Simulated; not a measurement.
# H2Y2Be, r2SCAN: a self-consistent calculation at fixed positions

Program: an electronic-structure code (development build), plane waves with its own PAW datasets. The cell is a known structure type with other elements put in, at an estimated volume. It was generated, and needn't be a real material.

## Input

Lengths are in Å, energies in eV and positions fractional. Keys for the starting density, mixing and convergence are left out.

```yaml
crystal:
  lattice:
    - [1.860077, 3.221746, 0.0]
    - [-1.860077, 3.221746, 0.0]
    - [0.0, 0.0, 6.103208]
  atoms:
    - { symbol: H, position: [0.3333, 0.3334, 0.607] }
    - { symbol: H, position: [0.6667, 0.6666, 0.393] }
    - { symbol: "Y", position: [0.3333, 0.3334, 0.2265] }
    - { symbol: "Y", position: [0.6667, 0.6666, 0.7735] }
    - { symbol: Be, position: [0.0, 0.0, 0.0] }
kpoints:
  mp_grid: { grid: [6, 6, 3], shift: [0.0, 0.0, 0.0] }
magnetization:
  spin_polarized: false
scf:
  occupations: { method: fermi_dirac, width: 0.0109 }
  lower_state_search: "off"
hamiltonian:
  pseudopotentials: { kind: paw }
  xc: r2scan
basis:
  ecutwfc: 500
```

## Result

- Free energy: -7844.4840 eV per cell, -1568.8968 eV per atom (its zero depends on the PAW datasets)
- Energy extrapolated to zero smearing: -7844.4840 eV per cell
- Valence electrons: 26
- k-points at the start of the run: 34
- Spin: not polarised

Electrons near each atom are the smooth valence density's integral over a sphere (radii in Å: H 0.66, Y 1.40, Be 1.31). The spheres may overlap, only waves up to 11 Å⁻¹ are summed, and the values aren't ionic charges.

| Atom | Electrons |
|---|---|
| H 1 | 0.66 |
| H 2 | 0.66 |
| Y 3 | 8.95 |
| Y 4 | 8.95 |
| Be 5 | 2.19 |

Long-wave Fourier components of the smooth valence density, as its integral over the cell times exp(-iG·r), in electrons:

| h k l | d, Å | Re | Im |
|---|---|---|---|
| 0 0 1 | 6.103 | 2.79 | 0.00 |
| 0 1 0 | 3.222 | -5.72 | 0.00 |
| 1 0 0 | 3.222 | -5.71 | 0.00 |
| 1 1 0 | 3.222 | -5.71 | 0.00 |
| 0 0 2 | 3.052 | -9.19 | 0.00 |
| 0 1 1 | 2.849 | -7.24 | 0.00 |
| 0 1 -1 | 2.849 | 8.03 | 0.00 |
| 1 0 1 | 2.849 | -7.24 | 0.00 |
| 1 0 -1 | 2.849 | 8.03 | 0.00 |
| 1 1 1 | 2.849 | 8.03 | 0.00 |
| 1 1 -1 | 2.849 | -7.24 | 0.00 |
| 0 1 2 | 2.216 | 0.68 | 0.00 |
| 0 1 -2 | 2.216 | 5.89 | 0.00 |
| 1 0 2 | 2.216 | 0.68 | 0.00 |

This state isn't known to be the ground state.
